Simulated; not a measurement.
# Os2Br6, r2SCAN: a self-consistent calculation at fixed positions

Program: an electronic-structure code (development build), plane waves with its own PAW datasets. The cell is a known structure type with other elements put in, at an estimated volume. It was generated, and needn't be a real material.

## Input

Lengths are in Å, energies in eV and positions fractional. Keys for the starting density, mixing and convergence are left out.

```yaml
crystal:
  lattice:
    - [6.476792, 0.0, 0.0]
    - [-3.238396, 5.60907, 0.0]
    - [0.0, 0.0, 5.851118]
  atoms:
    - { symbol: Os, position: [0.0, 0.0, 0.0] }
    - { symbol: Os, position: [0.0, 0.0, 0.5] }
    - { symbol: Br, position: [0.3115, 0.3115, 0.25] }
    - { symbol: Br, position: [0.0, 0.3115, 0.75] }
    - { symbol: Br, position: [0.6885, 0.0, 0.25] }
    - { symbol: Br, position: [0.6885, 0.6885, 0.75] }
    - { symbol: Br, position: [0.0, 0.6885, 0.25] }
    - { symbol: Br, position: [0.3115, 0.0, 0.75] }
kpoints:
  mp_grid: { grid: [3, 3, 3], shift: [0.0, 0.0, 0.5] }
magnetization:
  spin_polarized: false
scf:
  occupations: { method: gaussian, width: 0.161 }
  lower_state_search: "off"
hamiltonian:
  pseudopotentials: { kind: paw }
  xc: r2scan
basis:
  ecutwfc: 500
```

## Result

- Free energy: -39553.8976 eV per cell, -4944.2372 eV per atom (its zero depends on the PAW datasets)
- Energy extrapolated to zero smearing: -39553.8693 eV per cell
- Valence electrons: 74
- k-points at the start of the run: 6
- Spin: not polarised

Electrons near each atom are the smooth valence density's integral over a sphere (radii in Å: Os 1.40, Br 1.40). The spheres may overlap, only waves up to 11 Å⁻¹ are summed, and the values aren't ionic charges.

| Atom | Electrons |
|---|---|
| Os 1 | 14.92 |
| Os 2 | 14.92 |
| Br 3 | 6.20 |
| Br 4 | 6.20 |
| Br 5 | 6.20 |
| Br 6 | 6.20 |
| Br 7 | 6.20 |
| Br 8 | 6.20 |

Long-wave Fourier components of the smooth valence density, as its integral over the cell times exp(-iG·r), in electrons:

| h k l | d, Å | Re | Im |
|---|---|---|---|
| 0 1 0 | 5.609 | 29.3 | 0.00 |
| 1 0 0 | 5.609 | 29.3 | 0.00 |
| 1 -1 0 | 5.609 | 29.3 | 0.00 |
| 1 1 0 | 3.238 | 10.1 | 0.00 |
| 1 -2 0 | 3.238 | 10.1 | 0.00 |
| 2 -1 0 | 3.238 | 10.1 | 0.00 |
| 0 0 2 | 2.926 | 1.31 | 0.00 |
| 1 1 1 | 2.833 | 12.8 | 0.00 |
| 1 1 -1 | 2.833 | -12.8 | 0.00 |
| 1 -2 1 | 2.833 | 12.8 | 0.00 |
| 1 -2 -1 | 2.833 | -12.8 | 0.00 |
| 2 -1 1 | 2.833 | -12.8 | 0.00 |
| 2 -1 -1 | 2.833 | 12.8 | 0.00 |
| 0 2 0 | 2.804 | 14.3 | 0.00 |

This state isn't known to be the ground state.
